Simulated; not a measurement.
# Fe2W2O8, PBE +U: a self-consistent calculation at fixed positions

Program: an electronic-structure code (development build), plane waves with its own PAW datasets. The cell matches entry 9008124 of the Crystallography Open Database, at 0.963 times its volume per atom.

## Input

Lengths are in Å, energies in eV and positions fractional. Keys for the starting density, mixing and convergence are left out.

```yaml
crystal:
  lattice:
    - [4.67016456, 0.0, 0.0]
    - [0.0, 5.63085592, 0.0]
    - [0.0, 0.0, 4.88935622]
  atoms:
    - { symbol: Fe, position: [0.5, 0.6744, 0.25], spin: 4.0 }
    - { symbol: Fe, position: [0.5, 0.3256, 0.75], spin: -4.0 }
    - { symbol: W, position: [0.0, 0.1799, 0.25], spin: 1.0 }
    - { symbol: W, position: [0.0, 0.8201, 0.75], spin: -1.0 }
    - { symbol: O, position: [0.2159, 0.105, 0.566] }
    - { symbol: O, position: [0.7841, 0.105, 0.934] }
    - { symbol: O, position: [0.7841, 0.895, 0.434] }
    - { symbol: O, position: [0.2159, 0.895, 0.066] }
    - { symbol: O, position: [0.2538, 0.3744, 0.1096] }
    - { symbol: O, position: [0.7462, 0.3744, 0.3904] }
    - { symbol: O, position: [0.7462, 0.6256, 0.8904] }
    - { symbol: O, position: [0.2538, 0.6256, 0.6096] }
kpoints:
  mp_grid: { grid: [4, 3, 4], shift: [0.5, 0.5, 0.0] }
magnetization:
  spin_polarized: true
scf:
  occupations: { method: gaussian, width: 0.1834 }
hamiltonian:
  pseudopotentials: { kind: paw }
  xc: pbe
  hubbard:
    projectors: all-electron-ortho-atomic
    sites: [{ species: Fe, l: d, u: 7.76, j: 0.84 }]
basis:
  ecutwfc: 420
```

## Result

- Free energy: -34268.3757 eV per cell, -2855.6980 eV per atom (its zero depends on the PAW datasets)
- Energy extrapolated to zero smearing: -34268.3757 eV per cell
- Valence electrons: 108
- k-points at the start of the run: 24 (the crystal's symmetry wasn't imposed)
- Spin: collinear
- Total spin moment of the cell: about 0.0 μB

Electrons near each atom are the smooth valence density's integral over a sphere (radii in Å: Fe 1.40, W 1.40, O 0.95). The spheres may overlap, only waves up to 11 Å⁻¹ are summed, and the values aren't ionic charges. The spin moments are the program's own, from other spheres that don't overlap.

| Atom | Electrons | Spin moment, μB |
|---|---|---|
| Fe 1 | 15.45 | 3.41 |
| Fe 2 | 15.45 | -3.41 |
| W 3 | 13.99 | -0.01 |
| W 4 | 13.99 | 0.01 |
| O 5 | 5.84 | -0.01 |
| O 6 | 5.85 | -0.01 |
| O 7 | 5.85 | 0.01 |
| O 8 | 5.84 | 0.01 |
| O 9 | 5.86 | 0.01 |
| O 10 | 5.85 | 0.00 |
| O 11 | 5.85 | 0.00 |
| O 12 | 5.86 | -0.01 |

Long-wave Fourier components of the smooth valence density, as the integral over the cell of the density times exp(-iG·r), in electrons:

| h k l | d, Å | Re | Im |
|---|---|---|---|
| 0 1 0 | 5.631 | -1.50 | 0.00 |
| 1 0 0 | 4.670 | -2.63 | 0.00 |
| 0 1 1 | 3.692 | 2.38 | 0.02 |
| 0 1 -1 | 3.692 | -2.38 | 0.02 |
| 1 1 0 | 3.595 | 22.0 | -0.08 |
| 1 -1 0 | 3.595 | 22.0 | -0.08 |
| 1 1 1 | 2.896 | -30.9 | -0.06 |
| 1 1 -1 | 2.896 | 30.9 | 0.03 |
| 1 -1 1 | 2.896 | 30.9 | 0.06 |
| 1 -1 -1 | 2.896 | -30.9 | -0.03 |
| 0 2 0 | 2.815 | -17.1 | 0.00 |
| 0 0 2 | 2.445 | -17.6 | 0.02 |
| 0 2 1 | 2.440 | -9.01 | 0.04 |
| 0 2 -1 | 2.440 | 9.01 | 0.04 |

This state isn't known to be the ground state.
